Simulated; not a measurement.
# Ga2BrAl2, revPBE with spin-orbit coupling: a self-consistent calculation at fixed positions

Program: an electronic-structure code (development build), plane waves with its own PAW datasets. The cell is a known structure type with other elements put in, at an estimated volume. It was generated, and needn't be a real material.

## Input

Lengths are in Å, energies in eV and positions fractional. Keys for the starting density, mixing and convergence are left out.

```yaml
crystal:
  lattice:
    - [0.0, 4.336379, 0.0]
    - [4.336379, 0.0, 0.0]
    - [2.168189, 2.168189, -5.582657]
  atoms:
    - { symbol: Ga, position: [0.38767, 0.38767, 0.22466] }
    - { symbol: Ga, position: [0.61233, 0.61233, 0.77534] }
    - { symbol: Br, position: [0.0, 0.0, 0.0] }
    - { symbol: Al, position: [0.75, 0.25, 0.5] }
    - { symbol: Al, position: [0.25, 0.75, 0.5] }
kpoints:
  mp_grid: { grid: [5, 5, 3], shift: [0.5, 0.5, 0.5] }
magnetization:
  noncollinear: true
  spin_orbit: true
scf:
  occupations: { method: gaussian, width: 0.0261 }
hamiltonian:
  pseudopotentials: { kind: paw_fr }
  xc: revpbe
basis:
  ecutwfc: 420
```

## Result

- Free energy: -11440.9240 eV per cell, -2288.1848 eV per atom (its zero depends on the PAW datasets)
- Energy extrapolated to zero smearing: -11440.9229 eV per cell
- Valence electrons: 39
- k-points at the start of the run: 24
- Spin: spinor wavefunctions, with every site's spin moment under 0.01 μB

Electrons near each atom are the smooth valence density's integral over a sphere (radii in Å: Ga 1.40, Br 1.40, Al 1.40). The spheres may overlap, only waves up to 11 Å⁻¹ are summed, and the values aren't ionic charges.

| Atom | Electrons |
|---|---|
| Ga 1 | 12.05 |
| Ga 2 | 12.05 |
| Br 3 | 5.95 |
| Al 4 | 1.95 |
| Al 5 | 1.95 |

Long-wave Fourier components of the smooth valence density, as its integral over the cell times exp(-iG·r), in electrons:

| h k l | d, Å | Re | Im |
|---|---|---|---|
| 0 0 1 | 5.583 | 5.39 | 0.00 |
| 0 1 1 | 4.042 | -11.5 | 0.00 |
| 1 0 1 | 4.042 | -11.5 | 0.00 |
| 0 1 0 | 4.042 | -11.5 | 0.00 |
| 1 0 0 | 4.042 | -11.5 | 0.00 |
| 1 1 1 | 3.066 | 20.4 | 0.00 |
| 1 -1 0 | 3.066 | 20.4 | 0.00 |
| 0 1 2 | 2.824 | 11.7 | 0.00 |
| 0 1 -1 | 2.824 | 11.7 | 0.00 |
| 1 0 2 | 2.824 | 11.7 | 0.00 |
| 1 0 -1 | 2.824 | 11.7 | 0.00 |
| 0 0 2 | 2.791 | -13.2 | 0.00 |
| 1 1 0 | 2.688 | 5.39 | 0.00 |
| 1 1 2 | 2.688 | 5.39 | 0.00 |

This state isn't known to be the ground state.
